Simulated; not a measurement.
# Mo4S8Ga, PBE: a self-consistent calculation at fixed positions

Program: an electronic-structure code (development build), plane waves with its own PAW datasets. The cell is strained, with displaced atoms. It was generated, and needn't be a real material.

## Input

Lengths are in Å, energies in eV and positions fractional. Keys for the starting density, mixing and convergence are left out.

```yaml
crystal:
  lattice:
    - [-0.06854, 4.85582, 4.862109]
    - [4.659827, 0.051067, 4.742502]
    - [4.628978, 4.705364, 0.081916]
  atoms:
    - { symbol: Mo, position: [0.397956, 0.400614, 0.399318] }
    - { symbol: Mo, position: [0.804391, 0.397304, 0.405231] }
    - { symbol: Mo, position: [0.403026, 0.396257, 0.812809] }
    - { symbol: Mo, position: [0.404086, 0.808713, 0.401747] }
    - { symbol: S, position: [0.634202, 0.640489, 0.62758] }
    - { symbol: S, position: [0.094584, 0.63606, 0.632311] }
    - { symbol: S, position: [0.637666, 0.638653, 0.105493] }
    - { symbol: S, position: [0.636924, 0.089041, 0.650263] }
    - { symbol: S, position: [0.126523, 0.143212, 0.128845] }
    - { symbol: S, position: [0.606569, 0.139155, 0.127209] }
    - { symbol: S, position: [0.141223, 0.135726, 0.583251] }
    - { symbol: S, position: [0.140185, 0.59611, 0.12792] }
    - { symbol: Ga, position: [0.001951, 0.999763, 0.998488] }
kpoints:
  mp_grid: { grid: [3, 4, 4], shift: [0.5, 0.5, 0.5] }
magnetization:
  spin_polarized: false
scf:
  occupations: { method: fermi_dirac }
  lower_state_search: "off"
hamiltonian:
  pseudopotentials: { kind: paw }
  xc: pbe
basis:
  ecutwfc: 420
```

## Result

- Free energy: -30832.2819 eV per cell, -2371.7140 eV per atom (its zero depends on the PAW datasets)
- Energy extrapolated to zero smearing: -30832.1844 eV per cell
- Valence electrons: 117
- k-points at the start of the run: 24
- Spin: not polarised

Electrons near each atom are the smooth valence density's integral over a sphere (radii in Å: Mo 1.40, S 1.32, Ga 1.40). The spheres may overlap, only waves up to 11 Å⁻¹ are summed, and the values aren't ionic charges.

| Atom | Electrons |
|---|---|
| Mo 1 | 13.13 |
| Mo 2 | 13.27 |
| Mo 3 | 13.23 |
| Mo 4 | 13.28 |
| S 5 | 5.86 |
| S 6 | 5.64 |
| S 7 | 5.81 |
| S 8 | 5.69 |
| S 9 | 5.55 |
| S 10 | 5.58 |
| S 11 | 5.59 |
| S 12 | 5.58 |
| Ga 13 | 12.68 |

Long-wave Fourier components of the smooth valence density, as the integral over the cell of the density times exp(-iG·r), in electrons:

| h k l | d, Å | Re | Im |
|---|---|---|---|
| 1 0 0 | 5.592 | -12.9 | -8.98 |
| 1 1 1 | 5.485 | -11.9 | 11.6 |
| 0 1 0 | 5.410 | -12.1 | -9.63 |
| 0 0 1 | 5.362 | -12.1 | -9.05 |
| 1 1 0 | 4.758 | 19.0 | -0.25 |
| 1 0 1 | 4.751 | 19.0 | -0.56 |
| 0 1 1 | 4.678 | 19.2 | -0.36 |
| 2 1 1 | 3.435 | 12.6 | -2.47 |
| 1 -1 0 | 3.369 | 12.9 | 0.45 |
| 1 0 -1 | 3.348 | 12.9 | -0.20 |
| 1 2 1 | 3.324 | 12.4 | -0.02 |
| 1 1 2 | 3.299 | 12.1 | -0.91 |
| 0 1 -1 | 3.293 | 12.5 | -1.11 |
| 2 0 1 | 2.914 | 15.0 | -10.1 |

This state isn't known to be the ground state.
